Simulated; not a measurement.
# O6V2Sm2, PBE: a self-consistent calculation at fixed positions

Program: an electronic-structure code (development build), plane waves with its own PAW datasets. The cell is a slab in vacuum. It was generated, and needn't be a real material.

## Input

Lengths are in Å, energies in eV and positions fractional. Keys for the starting density, mixing and convergence are left out.

```yaml
crystal:
  lattice:
    - [3.766659, 0.0, 0.0]
    - [0.266037, 4.082817, 0.0]
    - [0.0, 0.0, 16.252541]
  atoms:
    - { symbol: O, position: [0.486973, 0.517332, 0.048659] }
    - { symbol: O, position: [0.49203, 0.576646, 0.292727] }
    - { symbol: O, position: [0.999785, 0.504276, 0.183329] }
    - { symbol: O, position: [0.993109, 0.570508, 0.40836] }
    - { symbol: O, position: [0.538603, 0.021381, 0.170262] }
    - { symbol: O, position: [0.549139, 0.025467, 0.39912] }
    - { symbol: V, position: [0.466291, 0.54539, 0.171917] }
    - { symbol: V, position: [0.510794, 0.55187, 0.402269] }
    - { symbol: Sm, position: [0.964789, 0.01974, 0.05035] }
    - { symbol: Sm, position: [0.967362, 0.052952, 0.301813] }
kpoints:
  mp_grid: { grid: [5, 5, 1], shift: [0.0, 0.5, 0.0] }
magnetization:
  spin_polarized: false
scf:
  occupations: { method: fermi_dirac }
  lower_state_search: "off"
hamiltonian:
  pseudopotentials: { kind: paw }
  xc: pbe
basis:
  ecutwfc: 420
```

## Result

- Free energy: -25718.9961 eV per cell, -2571.8996 eV per atom (its zero depends on the PAW datasets)
- Energy extrapolated to zero smearing: -25718.1600 eV per cell
- Valence electrons: 94
- k-points at the start of the run: 13
- Spin: not polarised

Electrons near each atom are the smooth valence density's integral over a sphere (radii in Å: O 0.95, V 1.40, Sm 1.40). The spheres may overlap, only waves up to 11 Å⁻¹ are summed, and the values aren't ionic charges.

| Atom | Electrons |
|---|---|
| O 1 | 5.57 |
| O 2 | 5.75 |
| O 3 | 5.73 |
| O 4 | 5.71 |
| O 5 | 5.65 |
| O 6 | 5.68 |
| V 7 | 13.21 |
| V 8 | 13.33 |
| Sm 9 | 13.61 |
| Sm 10 | 13.69 |

Long-wave Fourier components of the smooth valence density, as the integral over the cell of the density times exp(-iG·r), in electrons:

| h k l | d, Å | Re | Im |
|---|---|---|---|
| 0 0 1 | 16.253 | 4.95 | -63.2 |
| 0 0 2 | 8.126 | -5.62 | 2.73 |
| 0 0 3 | 5.418 | 9.25 | -22.1 |
| 0 1 0 | 4.083 | -6.73 | 4.73 |
| 0 0 4 | 4.063 | -11.4 | 1.29 |
| 0 1 1 | 3.960 | 9.38 | 3.17 |
| 0 1 -1 | 3.960 | 3.18 | -8.95 |
| 1 0 0 | 3.759 | -7.94 | 5.37 |
| 1 0 1 | 3.662 | 8.33 | 5.67 |
| 1 0 -1 | 3.662 | 2.23 | -7.98 |
| 0 1 2 | 3.648 | 0.68 | 0.21 |
| 0 1 -2 | 3.648 | 4.40 | 0.89 |
| 1 0 2 | 3.411 | -0.75 | 0.82 |
| 1 0 -2 | 3.411 | 4.85 | 1.49 |

This state isn't known to be the ground state. Spin polarisation was switched off, and a magnetic state may lie much lower.
